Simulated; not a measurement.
# Er2N2, r2SCAN: a self-consistent calculation at fixed positions

Program: an electronic-structure code (development build), plane waves with its own PAW datasets. The cell is a known structure type with other elements put in, at an estimated volume. It was generated, and needn't be a real material.

## Input

Lengths are in Å, energies in eV and positions fractional. Keys for the starting density, mixing and convergence are left out.

```yaml
crystal:
  lattice:
    - [4.79195399, 2.39597699, 2.39597699]
    - [2.39597699, 4.79195399, 2.39597699]
    - [2.39597699, 2.39597699, 4.79195399]
  atoms:
    - { symbol: Er, position: [0.0, 0.0, 0.0], spin: 3.0 }
    - { symbol: Er, position: [0.5, 0.5, 0.5], spin: -3.0 }
    - { symbol: "N", position: [0.25, 0.25, 0.25] }
    - { symbol: "N", position: [0.75, 0.75, 0.75] }
kpoints:
  mp_grid: { grid: [6, 6, 6], shift: [0.0, 0.0, 0.0] }
magnetization:
  spin_polarized: true
scf:
  occupations: { method: fermi_dirac }
hamiltonian:
  pseudopotentials: { kind: paw }
  xc: r2scan
basis:
  ecutwfc: 500
```

## Result

- Free energy: -24976.7331 eV per cell, -6244.1833 eV per atom (its zero depends on the PAW datasets)
- Energy extrapolated to zero smearing: -24976.7311 eV per cell
- Valence electrons: 54
- k-points at the start of the run: 32
- Spin: collinear
- Total spin moment of the cell: about 0.0 μB

Electrons near each atom are the smooth valence density's integral over a sphere (radii in Å: Er 1.40, N 1.02). The spheres may overlap, only waves up to 11 Å⁻¹ are summed, and the values aren't ionic charges. The spin moments are the program's own, from other spheres that don't overlap.

| Atom | Electrons | Spin moment, μB |
|---|---|---|
| Er 1 | 20.06 | 2.96 |
| Er 2 | 20.06 | -2.96 |
| N 3 | 4.92 | 0.00 |
| N 4 | 4.92 | 0.00 |

Long-wave Fourier components of the smooth valence density, as its integral over the cell times exp(-iG·r), in electrons:

| h k l | d, Å | Re | Im |
|---|---|---|---|
| 0 1 1 | 2.767 | 20.7 | 0.00 |
| 1 0 1 | 2.767 | 20.7 | 0.00 |
| 1 1 0 | 2.767 | 20.7 | 0.00 |
| 2 2 2 | 2.767 | 20.7 | 0.00 |
| 1 1 2 | 2.396 | 29.9 | 0.00 |
| 1 2 1 | 2.396 | 29.9 | 0.00 |
| 2 1 1 | 2.396 | 29.9 | 0.00 |
| 0 1 -1 | 1.694 | 18.9 | 0.00 |
| 1 0 -1 | 1.694 | 18.9 | 0.00 |
| 1 -1 0 | 1.694 | 18.9 | 0.00 |
| 2 3 3 | 1.694 | 18.9 | 0.00 |
| 3 3 2 | 1.694 | 18.9 | 0.00 |
| 3 2 3 | 1.694 | 18.9 | 0.00 |
| 0 0 2 | 1.445 | 10.5 | 0.00 |

This state isn't known to be the ground state. An open f shell has many self-consistent states, and a run often ends in a higher one.
